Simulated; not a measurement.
# Ba2Cd2Sb2F2C, LDA: a self-consistent calculation at fixed positions

Program: an electronic-structure code (development build), plane waves with its own PAW datasets. The cell is a crystal's, with a point defect. It was generated, and needn't be a real material.

## Input

Lengths are in Å, energies in eV and positions fractional. Keys for the starting density, mixing and convergence are left out.

```yaml
crystal:
  lattice:
    - [4.77024, 0.010919, 0.139176]
    - [0.010919, 4.757893, -0.007417]
    - [0.296028, -0.015777, 10.003455]
  atoms:
    - { symbol: Ba, position: [0.251253, 0.267359, 0.356263] }
    - { symbol: Ba, position: [0.754168, 0.788011, 0.624879] }
    - { symbol: Cd, position: [0.26457, 0.671365, 0.033505] }
    - { symbol: Cd, position: [0.77789, 0.274664, 0.010667] }
    - { symbol: Sb, position: [0.238082, 0.259841, 0.83336] }
    - { symbol: Sb, position: [0.713173, 0.727433, 0.193493] }
    - { symbol: F, position: [0.256424, 0.760361, 0.490985] }
    - { symbol: F, position: [0.754447, 0.300674, 0.53032] }
    - { symbol: C, position: [0.661117, 0.830631, 0.902249] }
kpoints:
  mp_grid: { grid: [4, 4, 2], shift: [0.5, 0.0, 0.0] }
magnetization:
  spin_polarized: false
scf:
  occupations: { method: gaussian, width: 0.2856 }
  lower_state_search: "off"
hamiltonian:
  pseudopotentials: { kind: paw }
  xc: lda
basis:
  ecutwfc: 420
```

## Result

- Free energy: -42299.7280 eV per cell, -4699.9698 eV per atom (its zero depends on the PAW datasets)
- Energy extrapolated to zero smearing: -42299.6460 eV per cell
- Valence electrons: 108
- k-points at the start of the run: 16
- Spin: not polarised

Electrons near each atom are the smooth valence density's integral over a sphere (radii in Å: Ba 1.40, Cd 1.40, Sb 1.40, F 0.96, C 1.06). The spheres may overlap, only waves up to 11 Å⁻¹ are summed, and the values aren't ionic charges.

| Atom | Electrons |
|---|---|
| Ba 1 | 7.31 |
| Ba 2 | 7.36 |
| Cd 3 | 18.83 |
| Cd 4 | 18.79 |
| Sb 5 | 13.06 |
| Sb 6 | 13.16 |
| F 7 | 6.65 |
| F 8 | 6.66 |
| C 9 | 3.22 |

Long-wave Fourier components of the smooth valence density, as its integral over the cell times exp(-iG·r), in electrons:

| h k l | d, Å | Re | Im |
|---|---|---|---|
| 0 0 1 | 9.991 | 27.7 | -3.83 |
| 0 0 2 | 4.995 | 29.2 | -5.38 |
| 1 0 0 | 4.764 | -2.15 | 2.43 |
| 0 1 0 | 4.758 | -12.2 | 1.27 |
| 1 0 1 | 4.402 | 5.92 | 2.60 |
| 0 1 -1 | 4.301 | -22.6 | -7.00 |
| 0 1 1 | 4.290 | 5.21 | 2.17 |
| 1 0 -1 | 4.205 | -6.77 | -2.49 |
| 1 0 2 | 3.553 | 22.8 | 0.73 |
| 0 1 -2 | 3.451 | -29.6 | -6.72 |
| 0 1 2 | 3.439 | 13.5 | 1.26 |
| 1 1 0 | 3.374 | 8.78 | -3.84 |
| 1 -1 0 | 3.358 | -9.14 | 12.2 |
| 1 0 -2 | 3.351 | -17.3 | -0.91 |

This state isn't known to be the ground state.
